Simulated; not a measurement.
# Mn2F4, HSE06: a self-consistent calculation at fixed positions

Program: an electronic-structure code (development build), plane waves with its own PAW datasets. The cell is a known structure type with other elements put in, at an estimated volume. It was generated, and needn't be a real material.

## Input

Lengths are in Å, energies in eV and positions fractional. Keys for the starting density, mixing and convergence are left out.

```yaml
crystal:
  lattice:
    - [4.778674, 0.0, 0.0]
    - [0.0, 4.778674, 0.0]
    - [0.0, 0.0, 3.169133]
  atoms:
    - { symbol: Mn, position: [0.0, 0.0, 0.0], spin: 4.5 }
    - { symbol: Mn, position: [0.5, 0.5, 0.5], spin: -4.5 }
    - { symbol: F, position: [0.30356, 0.30356, 0.0] }
    - { symbol: F, position: [0.19644, 0.80356, 0.5] }
    - { symbol: F, position: [0.69644, 0.69644, 0.0] }
    - { symbol: F, position: [0.80356, 0.19644, 0.5] }
kpoints:
  mp_grid: { grid: [4, 4, 6], shift: [0, 0, 0] }
magnetization:
  spin_polarized: true
scf:
  occupations: { method: fermi_dirac, width: 0.1275 }
hamiltonian:
  pseudopotentials: { kind: paw }
  xc: hse06
basis:
  ecutwfc: 420
```

## Result

- Free energy: -11034.3766 eV per cell, -1839.0628 eV per atom (its zero depends on the PAW datasets)
- Energy extrapolated to zero smearing: -11034.3766 eV per cell
- Valence electrons: 58
- k-points at the start of the run: 28
- Spin: collinear
- Total spin moment of the cell: about 0.0 μB

Electrons near each atom are the smooth valence density's integral over a sphere (radii in Å: Mn 1.40, F 0.96). The spheres may overlap, only waves up to 11 Å⁻¹ are summed, and the values aren't ionic charges. The spin moments are the program's own, from other spheres that don't overlap.

| Atom | Electrons | Spin moment, μB |
|---|---|---|
| Mn 1 | 14.35 | 4.20 |
| Mn 2 | 14.35 | -4.20 |
| F 3 | 6.81 | -0.03 |
| F 4 | 6.81 | 0.03 |
| F 5 | 6.81 | -0.03 |
| F 6 | 6.81 | 0.03 |

Long-wave Fourier components of the smooth valence density, as its integral over the cell times exp(-iG·r), in electrons:

| h k l | d, Å | Re | Im |
|---|---|---|---|
| 1 1 0 | 3.379 | 24.5 | 0.00 |
| 1 -1 0 | 3.379 | 24.5 | 0.00 |
| 0 1 1 | 2.641 | 12.4 | 0.00 |
| 0 1 -1 | 2.641 | 12.4 | 0.00 |
| 1 0 1 | 2.641 | 12.4 | 0.00 |
| 1 0 -1 | 2.641 | 12.4 | 0.00 |
| 0 2 0 | 2.389 | 3.06 | 0.00 |
| 2 0 0 | 2.389 | 3.06 | 0.00 |
| 1 1 1 | 2.312 | -16.5 | 0.00 |
| 1 1 -1 | 2.312 | -16.5 | 0.00 |
| 1 -1 1 | 2.312 | 16.5 | 0.00 |
| 1 -1 -1 | 2.312 | 16.5 | 0.00 |
| 1 2 0 | 2.137 | 10.2 | 0.00 |
| 1 -2 0 | 2.137 | -10.2 | 0.00 |

This state isn't known to be the ground state.
